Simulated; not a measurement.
# Sc3Ag3Sn3, a composed functional: a self-consistent calculation at fixed positions

Program: an electronic-structure code (development build), plane waves with its own PAW datasets. The cell is disordered. It was generated, and needn't be a real material.

## Input

Lengths are in Å, energies in eV and positions fractional. Keys for the starting density, mixing and convergence are left out.

```yaml
crystal:
  lattice:
    - [6.579366, -0.133975, -0.491175]
    - [-0.247894, 5.882338, 0.396899]
    - [-0.0623, 0.166947, 5.42902]
  atoms:
    - { symbol: Sc, position: [0.031077, 0.618806, 0.996959] }
    - { symbol: Sc, position: [0.263877, 0.228302, 0.295157] }
    - { symbol: Sc, position: [0.592649, 0.614964, 0.730002] }
    - { symbol: Ag, position: [0.442058, 0.821095, 0.144801] }
    - { symbol: Ag, position: [0.067963, 0.140363, 0.768609] }
    - { symbol: Ag, position: [0.678018, 0.440342, 0.26273] }
    - { symbol: Sn, position: [0.848826, 0.021298, 0.297116] }
    - { symbol: Sn, position: [0.536604, 0.118151, 0.738958] }
    - { symbol: Sn, position: [0.190936, 0.76631, 0.525797] }
kpoints:
  mp_grid: { grid: [3, 3, 4], shift: [0.0, 0.5, 0.0] }
magnetization:
  spin_polarized: false
scf:
  occupations: { method: fermi_dirac }
  lower_state_search: "off"
hamiltonian:
  pseudopotentials: { kind: paw }
  xc: { exchange: { pbe: 0.12, rpw86: 0.88 }, correlation: pbe }
basis:
  ecutwfc: 420
```

## Result

- Free energy: -47555.9135 eV per cell, -5283.9904 eV per atom (its zero depends on the PAW datasets)
- Energy extrapolated to zero smearing: -47555.7836 eV per cell
- Valence electrons: 132
- k-points at the start of the run: 19
- Spin: not polarised

Electrons near each atom are the smooth valence density's integral over a sphere (radii in Å: Sc 1.40, Ag 1.40, Sn 1.40). The spheres may overlap, only waves up to 11 Å⁻¹ are summed, and the values aren't ionic charges.

| Atom | Electrons |
|---|---|
| Sc 1 | 9.47 |
| Sc 2 | 9.53 |
| Sc 3 | 9.49 |
| Ag 4 | 18.18 |
| Ag 5 | 18.04 |
| Ag 6 | 18.12 |
| Sn 7 | 12.27 |
| Sn 8 | 12.30 |
| Sn 9 | 12.43 |

Long-wave Fourier components of the smooth valence density, as the integral over the cell of the density times exp(-iG·r), in electrons:

| h k l | d, Å | Re | Im |
|---|---|---|---|
| 1 0 0 | 6.563 | -7.77 | -2.57 |
| 0 1 0 | 5.862 | 11.6 | 1.40 |
| 0 0 1 | 5.388 | 0.55 | -10.3 |
| 1 -1 0 | 4.506 | -0.73 | -3.59 |
| 1 0 -1 | 4.339 | -13.6 | -8.81 |
| 1 1 0 | 4.249 | 14.7 | -23.2 |
| 0 1 1 | 4.165 | 4.44 | 14.6 |
| 1 0 1 | 4.009 | 8.30 | 12.4 |
| 0 1 -1 | 3.795 | -11.2 | -4.15 |
| 1 -1 -1 | 3.695 | -4.59 | 0.53 |
| 1 1 1 | 3.362 | -15.6 | -14.2 |
| 1 1 -1 | 3.312 | -10.9 | -0.64 |
| 2 0 0 | 3.281 | 11.4 | -20.9 |
| 1 -1 1 | 3.259 | -7.84 | 12.2 |

This state isn't known to be the ground state.
